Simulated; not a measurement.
# CdIr2Cl2, a composed functional: a self-consistent calculation at fixed positions

Program: an electronic-structure code (development build), plane waves with its own PAW datasets. The cell is a known structure type with other elements put in, at an estimated volume. It was generated, and needn't be a real material.

## Input

Lengths are in Å, energies in eV and positions fractional. Keys for the starting density, mixing and convergence are left out.

```yaml
crystal:
  lattice:
    - [4.372337, 4.372337, 0.0]
    - [4.372337, -4.372337, 0.0]
    - [0.0, 0.0, -4.224036]
  atoms:
    - { symbol: Cd, position: [0.0, 0.0, 0.0] }
    - { symbol: Ir, position: [0.25, 0.75, 0.0] }
    - { symbol: Ir, position: [0.75, 0.25, 0.0] }
    - { symbol: Cl, position: [0.233, 0.233, 0.5] }
    - { symbol: Cl, position: [0.767, 0.767, 0.5] }
kpoints:
  mp_grid: { grid: [2, 2, 3], shift: [0, 0, 0] }
magnetization:
  spin_polarized: false
scf:
  occupations: { method: fermi_dirac }
hamiltonian:
  pseudopotentials: { kind: paw }
  xc:
    exchange: hjs_pbesol
    correlation: pbesol
    exx: { coeff: 0.224, omega: 0.257 }
basis:
  ecutwfc: 420
```

## Result

The hybrid ran on the mesh above. Its free energy and density were then corrected to a 3×3×4 mesh, by adding the change that a PBEsol run showed between the two meshes.

- Free energy: -33985.6357 eV per cell, -6797.1271 eV per atom (its zero depends on the PAW datasets)
- Valence electrons: 68
- k-points at the start of the run: 6
- Spin: not polarised

Electrons near each atom are the smooth valence density's integral over a sphere (radii in Å: Cd 1.40, Ir 1.40, Cl 1.28). The spheres may overlap, only waves up to 11 Å⁻¹ are summed, and the values aren't ionic charges.

| Atom | Electrons |
|---|---|
| Cd 1 | 19.55 |
| Ir 2 | 15.69 |
| Ir 3 | 15.69 |
| Cl 4 | 6.05 |
| Cl 5 | 6.05 |

Long-wave Fourier components of the smooth valence density, as its integral over the cell times exp(-iG·r), in electrons:

| h k l | d, Å | Re | Im |
|---|---|---|---|
| 0 1 0 | 6.183 | 19.3 | 0.00 |
| 1 0 0 | 6.183 | 19.3 | 0.00 |
| 1 1 0 | 4.372 | 32.1 | 0.00 |
| 1 -1 0 | 4.372 | 0.60 | 0.00 |
| 0 0 1 | 4.224 | 31.5 | 0.00 |
| 0 1 1 | 3.488 | 14.0 | 0.00 |
| 0 1 -1 | 3.488 | 14.0 | 0.00 |
| 1 0 1 | 3.488 | 14.0 | 0.00 |
| 1 0 -1 | 3.488 | 14.0 | 0.00 |
| 0 2 0 | 3.092 | -13.8 | 0.00 |
| 2 0 0 | 3.092 | -13.8 | 0.00 |
| 1 1 1 | 3.038 | 40.8 | 0.00 |
| 1 1 -1 | 3.038 | 40.8 | 0.00 |
| 1 -1 1 | 3.038 | -13.7 | 0.00 |

This state isn't known to be the ground state.
